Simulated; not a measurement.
# Tl3Se3Sb, PBE: a self-consistent calculation at fixed positions

Program: an electronic-structure code (development build), plane waves with its own PAW datasets. The cell is a known structure type with other elements put in, then strained and with its atoms displaced. It was generated, and needn't be a real material.

## Input

Lengths are in Å, energies in eV and positions fractional. Keys for the starting density, mixing and convergence are left out.

```yaml
crystal:
  lattice:
    - [5.128588, 2.834999, 2.363774]
    - [-5.176926, 2.800866, 2.505782]
    - [-0.05373, -5.694381, 2.505272]
  atoms:
    - { symbol: Tl, position: [0.256588, 0.204084, 0.590266] }
    - { symbol: Tl, position: [0.607234, 0.193618, 0.217181] }
    - { symbol: Tl, position: [0.24692, 0.612317, 0.201763] }
    - { symbol: Se, position: [0.603267, 0.619278, 0.028782] }
    - { symbol: Se, position: [0.03927, 0.665006, 0.641836] }
    - { symbol: Se, position: [0.687569, 0.054609, 0.665571] }
    - { symbol: Sb, position: [0.74274, 0.763772, 0.767692] }
kpoints:
  mp_grid: { grid: [3, 3, 3], shift: [0.0, 0.0, 0.5] }
magnetization:
  spin_polarized: false
scf:
  occupations: { method: fermi_dirac }
  lower_state_search: "off"
hamiltonian:
  pseudopotentials: { kind: paw }
  xc: pbe
basis:
  ecutwfc: 420
```

## Result

- Free energy: -57223.0682 eV per cell, -8174.7240 eV per atom (its zero depends on the PAW datasets)
- Energy extrapolated to zero smearing: -57223.0333 eV per cell
- Valence electrons: 102
- k-points at the start of the run: 14
- Spin: not polarised

Electrons near each atom are the smooth valence density's integral over a sphere (radii in Å: Tl 1.40, Se 1.40, Sb 1.40). The spheres may overlap, only waves up to 11 Å⁻¹ are summed, and the values aren't ionic charges.

| Atom | Electrons |
|---|---|
| Tl 1 | 11.18 |
| Tl 2 | 11.17 |
| Tl 3 | 11.20 |
| Se 4 | 15.18 |
| Se 5 | 14.99 |
| Se 6 | 15.23 |
| Sb 7 | 13.57 |

Long-wave Fourier components of the smooth valence density, as the integral over the cell of the density times exp(-iG·r), in electrons:

| h k l | d, Å | Re | Im |
|---|---|---|---|
| 0 1 0 | 5.691 | -4.58 | 16.4 |
| 0 0 1 | 5.617 | -4.41 | 18.4 |
| 1 0 0 | 5.574 | -11.9 | 16.1 |
| 1 -1 0 | 5.151 | 0.87 | 2.44 |
| 1 0 -1 | 4.984 | -1.03 | -2.61 |
| 0 1 -1 | 4.957 | -2.73 | -0.44 |
| 1 -1 -1 | 3.845 | 11.9 | -5.39 |
| 1 -1 1 | 3.750 | 13.8 | 16.3 |
| 1 1 -1 | 3.660 | 19.5 | 5.45 |
| 0 1 1 | 3.441 | -24.4 | 22.5 |
| 1 0 1 | 3.381 | -28.9 | 21.4 |
| 1 1 0 | 3.363 | -11.7 | 23.1 |
| 1 -2 0 | 3.087 | -5.54 | -3.29 |
| 2 -1 0 | 3.031 | -15.6 | -3.86 |

This state isn't known to be the ground state.
